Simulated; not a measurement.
# Co4Ge4Gd4, a composed functional: a self-consistent calculation at fixed positions

Program: an electronic-structure code (development build), plane waves with its own PAW datasets. The cell is a known structure type with other elements put in, at an estimated volume. It was generated, and needn't be a real material.

## Input

Lengths are in Å, energies in eV and positions fractional. Keys for the starting density, mixing and convergence are left out.

```yaml
crystal:
  lattice:
    - [7.14147985, 0.0, 0.0]
    - [0.0, 4.17086449, 0.0]
    - [0.0, 0.0, 8.20169964]
  atoms:
    - { symbol: Co, position: [0.057, 0.25, 0.487] }
    - { symbol: Co, position: [0.443, 0.75, 0.987] }
    - { symbol: Co, position: [0.557, 0.25, 0.013] }
    - { symbol: Co, position: [0.943, 0.75, 0.513] }
    - { symbol: Ge, position: [0.734, 0.25, 0.73] }
    - { symbol: Ge, position: [0.766, 0.75, 0.23] }
    - { symbol: Ge, position: [0.234, 0.25, 0.77] }
    - { symbol: Ge, position: [0.266, 0.75, 0.27] }
    - { symbol: Gd, position: [0.546, 0.25, 0.362] }
    - { symbol: Gd, position: [0.954, 0.75, 0.862] }
    - { symbol: Gd, position: [0.046, 0.25, 0.138] }
    - { symbol: Gd, position: [0.454, 0.75, 0.638] }
kpoints:
  mp_grid: { grid: [3, 4, 3], shift: [0.5, 0.0, 0.0] }
magnetization:
  spin_polarized: false
scf:
  occupations: { method: fermi_dirac, width: 0.0837 }
  lower_state_search: "off"
hamiltonian:
  pseudopotentials: { kind: paw }
  xc: { exchange: { rpw86: 0.82, rpbe: 0.18 }, correlation: vwn5 }
basis:
  ecutwfc: 420
```

## Result

- Free energy: -75959.8349 eV per cell, -6329.9862 eV per atom (its zero depends on the PAW datasets)
- Energy extrapolated to zero smearing: -75959.3091 eV per cell
- Valence electrons: 196
- k-points at the start of the run: 12
- Spin: not polarised

Electrons near each atom are the smooth valence density's integral over a sphere (radii in Å: Co 1.39, Ge 1.40, Gd 1.40). The spheres may overlap, only waves up to 11 Å⁻¹ are summed, and the values aren't ionic charges.

| Atom | Electrons |
|---|---|
| Co 1 | 16.59 |
| Co 2 | 16.59 |
| Co 3 | 16.59 |
| Co 4 | 16.59 |
| Ge 5 | 13.03 |
| Ge 6 | 13.03 |
| Ge 7 | 13.03 |
| Ge 8 | 13.03 |
| Gd 9 | 16.00 |
| Gd 10 | 16.00 |
| Gd 11 | 16.00 |
| Gd 12 | 16.00 |

Long-wave Fourier components of the smooth valence density, as its integral over the cell times exp(-iG·r), in electrons:

| h k l | d, Å | Re | Im |
|---|---|---|---|
| 1 0 1 | 5.386 | -20.1 | 0.00 |
| 1 0 -1 | 5.386 | -20.1 | 0.00 |
| 0 0 2 | 4.101 | 4.13 | 0.00 |
| 0 1 1 | 3.718 | 0.85 | 0.00 |
| 0 1 -1 | 3.718 | -0.85 | 0.00 |
| 2 0 0 | 3.571 | 39.7 | 0.00 |
| 1 0 2 | 3.556 | 0.19 | 0.00 |
| 1 0 -2 | 3.556 | -0.19 | 0.00 |
| 1 1 1 | 3.298 | 5.00 | 0.00 |
| 1 1 -1 | 3.298 | 5.00 | 0.00 |
| 1 -1 1 | 3.298 | -5.00 | 0.00 |
| 1 -1 -1 | 3.298 | -5.00 | 0.00 |
| 2 0 1 | 3.274 | -13.6 | 0.00 |
| 2 0 -1 | 3.274 | 13.6 | 0.00 |

A later search on this cell and these settings reached a state 46 meV per atom lower, so the state above isn't the ground state.
